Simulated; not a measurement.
# Br4Ba4H4, r2SCAN: a self-consistent calculation at fixed positions

Program: an electronic-structure code (development build), plane waves with its own PAW datasets. The cell is disordered. It was generated, and needn't be a real material.

## Input

Lengths are in Å, energies in eV and positions fractional. Keys for the starting density, mixing and convergence are left out.

```yaml
crystal:
  lattice:
    - [7.482299, -1.695765, -0.474931]
    - [-0.904943, 7.390169, 0.223525]
    - [-0.61153, -0.196625, 6.228614]
  atoms:
    - { symbol: Br, position: [0.48432, 0.459241, 0.680269] }
    - { symbol: Br, position: [0.248902, 0.481087, 0.955028] }
    - { symbol: Br, position: [0.863921, 0.654056, 0.25645] }
    - { symbol: Br, position: [0.149896, 0.522581, 0.518914] }
    - { symbol: Ba, position: [0.519158, 0.811274, 0.33511] }
    - { symbol: Ba, position: [0.802832, 0.242091, 0.747606] }
    - { symbol: Ba, position: [0.192809, 0.132824, 0.309427] }
    - { symbol: Ba, position: [0.98559, 0.804914, 0.777138] }
    - { symbol: H, position: [0.553219, 0.053767, 0.005759] }
    - { symbol: H, position: [0.591004, 0.47238, 0.378844] }
    - { symbol: H, position: [0.759499, 0.928204, 0.00172] }
    - { symbol: H, position: [0.577855, 0.756313, 0.919352] }
kpoints:
  mp_grid: { grid: [3, 3, 3], shift: [0.5, 0.0, 0.5] }
magnetization:
  spin_polarized: false
scf:
  occupations: { method: fermi_dirac, width: 0.1165 }
  lower_state_search: "off"
hamiltonian:
  pseudopotentials: { kind: paw }
  xc: r2scan
basis:
  ecutwfc: 500
```

## Result

- Free energy: -35097.9581 eV per cell, -2924.8298 eV per atom (its zero depends on the PAW datasets)
- Energy extrapolated to zero smearing: -35097.8097 eV per cell
- Valence electrons: 72
- k-points at the start of the run: 14
- Spin: not polarised

Electrons near each atom are the smooth valence density's integral over a sphere (radii in Å: Br 1.40, Ba 1.40, H 0.66). The spheres may overlap, only waves up to 11 Å⁻¹ are summed, and the values aren't ionic charges.

| Atom | Electrons |
|---|---|
| Br 1 | 6.14 |
| Br 2 | 6.16 |
| Br 3 | 6.11 |
| Br 4 | 6.26 |
| Ba 5 | 7.34 |
| Ba 6 | 7.34 |
| Ba 7 | 7.32 |
| Ba 8 | 7.34 |
| H 9 | 0.57 |
| H 10 | 0.54 |
| H 11 | 0.55 |
| H 12 | 0.53 |

Long-wave Fourier components of the smooth valence density, as the integral over the cell of the density times exp(-iG·r), in electrons:

| h k l | d, Å | Re | Im |
|---|---|---|---|
| 1 0 0 | 7.144 | 4.32 | -2.78 |
| 0 1 0 | 7.001 | -9.15 | 5.42 |
| 0 0 1 | 6.185 | -5.77 | 2.78 |
| 1 -1 0 | 6.160 | 5.54 | 5.13 |
| 1 0 -1 | 5.083 | 6.34 | -1.80 |
| 0 1 -1 | 4.738 | -3.32 | 6.07 |
| 1 -1 -1 | 4.590 | 0.96 | 4.76 |
| 0 1 1 | 4.539 | 8.30 | -6.12 |
| 1 0 1 | 4.354 | -3.29 | 5.66 |
| 1 1 0 | 4.318 | -2.23 | 5.53 |
| 1 -1 1 | 4.170 | -0.37 | -3.21 |
| 1 1 -1 | 3.759 | 12.8 | -11.0 |
| 2 -1 0 | 3.740 | 3.56 | -14.3 |
| 1 -2 0 | 3.678 | -2.05 | -5.24 |

This state isn't known to be the ground state.
